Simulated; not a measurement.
# BeF5ClRb2, r2SCAN: a self-consistent calculation at fixed positions

Program: an electronic-structure code (development build), plane waves with its own PAW datasets. The cell is a crystal's, with a point defect. It was generated, and needn't be a real material.

## Input

Lengths are in Å, energies in eV and positions fractional. Keys for the starting density, mixing and convergence are left out.

```yaml
crystal:
  lattice:
    - [6.271602, -0.074308, 0.067515]
    - [-3.200154, 5.423301, -0.015126]
    - [0.052997, 0.016888, 4.984187]
  atoms:
    - { symbol: Be, position: [0.99936, 0.99663, 0.996274] }
    - { symbol: F, position: [0.169315, 0.834018, 0.202491] }
    - { symbol: F, position: [0.1676, 0.336622, 0.206756] }
    - { symbol: F, position: [0.667611, 0.835844, 0.200192] }
    - { symbol: F, position: [0.833205, 0.174275, 0.799351] }
    - { symbol: Cl, position: [0.339912, 0.170584, 0.787238] }
    - { symbol: F, position: [0.833421, 0.669827, 0.791208] }
    - { symbol: Rb, position: [0.328341, 0.669139, 0.683825] }
    - { symbol: Rb, position: [0.667903, 0.336923, 0.306559] }
kpoints:
  mp_grid: { grid: [4, 4, 4], shift: [0.0, 0.5, 0.0] }
magnetization:
  spin_polarized: false
scf:
  occupations: { method: fermi_dirac }
  lower_state_search: "off"
hamiltonian:
  pseudopotentials: { kind: paw }
  xc: r2scan
basis:
  ecutwfc: 500
```

## Result

- Free energy: -11784.1590 eV per cell, -1309.3510 eV per atom (its zero depends on the PAW datasets)
- Energy extrapolated to zero smearing: -11783.9321 eV per cell
- Valence electrons: 62
- k-points at the start of the run: 32
- Spin: not polarised

Electrons near each atom are the smooth valence density's integral over a sphere (radii in Å: Be 1.31, F 0.96, Cl 1.28, Rb 1.40). The spheres may overlap, only waves up to 11 Å⁻¹ are summed, and the values aren't ionic charges.

| Atom | Electrons |
|---|---|
| Be 1 | 1.51 |
| F 2 | 6.57 |
| F 3 | 6.57 |
| F 4 | 6.58 |
| F 5 | 6.57 |
| Cl 6 | 6.11 |
| F 7 | 6.58 |
| Rb 8 | 7.45 |
| Rb 9 | 7.46 |

Long-wave Fourier components of the smooth valence density, as its integral over the cell times exp(-iG·r), in electrons:

| h k l | d, Å | Re | Im |
|---|---|---|---|
| 1 -1 0 | 5.475 | -0.25 | 0.59 |
| 0 1 0 | 5.385 | 0.08 | 0.89 |
| 1 0 0 | 5.363 | 1.36 | 0.86 |
| 0 0 1 | 4.983 | 6.67 | -1.06 |
| 1 -1 1 | 3.713 | 4.33 | -0.26 |
| 1 0 1 | 3.691 | 1.30 | 1.86 |
| 0 1 1 | 3.671 | 4.36 | -0.45 |
| 1 -1 -1 | 3.658 | 2.87 | 1.52 |
| 0 1 -1 | 3.644 | 3.69 | 1.03 |
| 1 0 -1 | 3.611 | 7.38 | 0.05 |
| 1 -2 0 | 3.148 | -3.88 | -0.32 |
| 2 -1 0 | 3.135 | -0.07 | 0.53 |
| 1 1 0 | 3.084 | -0.14 | 0.12 |
| 2 -2 0 | 2.738 | -17.3 | 1.28 |

This state isn't known to be the ground state.
